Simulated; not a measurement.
# O7In2Ge2, r2SCAN: a self-consistent calculation at fixed positions

Program: an electronic-structure code (development build), plane waves with its own PAW datasets. The cell is strained, with displaced atoms. It was generated, and needn't be a real material.

## Input

Lengths are in Å, energies in eV and positions fractional. Keys for the starting density, mixing and convergence are left out.

```yaml
crystal:
  lattice:
    - [-3.323913, 0.020406, 4.484128]
    - [1.120267, -4.883227, 0.045885]
    - [3.317769, -0.105022, 4.479484]
  atoms:
    - { symbol: O, position: [0.011257, 0.029369, 0.993865] }
    - { symbol: O, position: [0.587394, 0.785887, 0.429408] }
    - { symbol: O, position: [0.353381, 0.176358, 0.597193] }
    - { symbol: O, position: [0.966206, 0.337403, 0.366563] }
    - { symbol: O, position: [0.396775, 0.703958, 0.953158] }
    - { symbol: O, position: [0.091758, 0.722379, 0.595994] }
    - { symbol: O, position: [0.60028, 0.294415, 0.076456] }
    - { symbol: In, position: [0.331288, 0.506657, 0.284671] }
    - { symbol: In, position: [0.699265, 0.509659, 0.707068] }
    - { symbol: Ge, position: [0.760294, 0.140019, 0.22779] }
    - { symbol: Ge, position: [0.25008, 0.871511, 0.763452] }
kpoints:
  mp_grid: { grid: [4, 4, 4], shift: [0.0, 0.0, 0.0] }
magnetization:
  spin_polarized: false
scf:
  occupations: { method: fermi_dirac }
  lower_state_search: "off"
hamiltonian:
  pseudopotentials: { kind: paw }
  xc: r2scan
basis:
  ecutwfc: 500
```

## Result

- Free energy: -23807.4646 eV per cell, -2164.3150 eV per atom (its zero depends on the PAW datasets)
- Energy extrapolated to zero smearing: -23807.4644 eV per cell
- Valence electrons: 96
- k-points at the start of the run: 36
- Spin: not polarised

Electrons near each atom are the smooth valence density's integral over a sphere (radii in Å: O 0.95, In 1.40, Ge 1.40). The spheres may overlap, only waves up to 11 Å⁻¹ are summed, and the values aren't ionic charges.

| Atom | Electrons |
|---|---|
| O 1 | 5.75 |
| O 2 | 5.72 |
| O 3 | 5.91 |
| O 4 | 5.75 |
| O 5 | 5.94 |
| O 6 | 5.85 |
| O 7 | 6.00 |
| In 8 | 11.90 |
| In 9 | 11.36 |
| Ge 10 | 14.82 |
| Ge 11 | 15.74 |

Long-wave Fourier components of the smooth valence density, as its integral over the cell times exp(-iG·r), in electrons:

| h k l | d, Å | Re | Im |
|---|---|---|---|
| 1 0 0 | 5.247 | -8.70 | -3.21 |
| 0 0 1 | 5.218 | -4.45 | -0.98 |
| 0 1 0 | 4.861 | -2.35 | 0.59 |
| 1 0 1 | 4.481 | 12.8 | 2.64 |
| 0 1 1 | 3.993 | -13.1 | 0.18 |
| 1 -1 0 | 3.951 | -9.58 | 0.41 |
| 1 1 1 | 3.326 | 39.7 | -1.20 |
| 1 1 0 | 3.275 | 25.9 | -5.72 |
| 1 -1 1 | 3.264 | 33.4 | 2.65 |
| 0 1 -1 | 3.238 | 26.4 | -6.26 |
| 1 0 -1 | 3.223 | -14.2 | 1.28 |
| 1 -1 -1 | 3.047 | -31.3 | 0.77 |
| 2 0 1 | 2.716 | 9.23 | -3.63 |
| 1 0 2 | 2.704 | 6.77 | -0.42 |

This state isn't known to be the ground state.
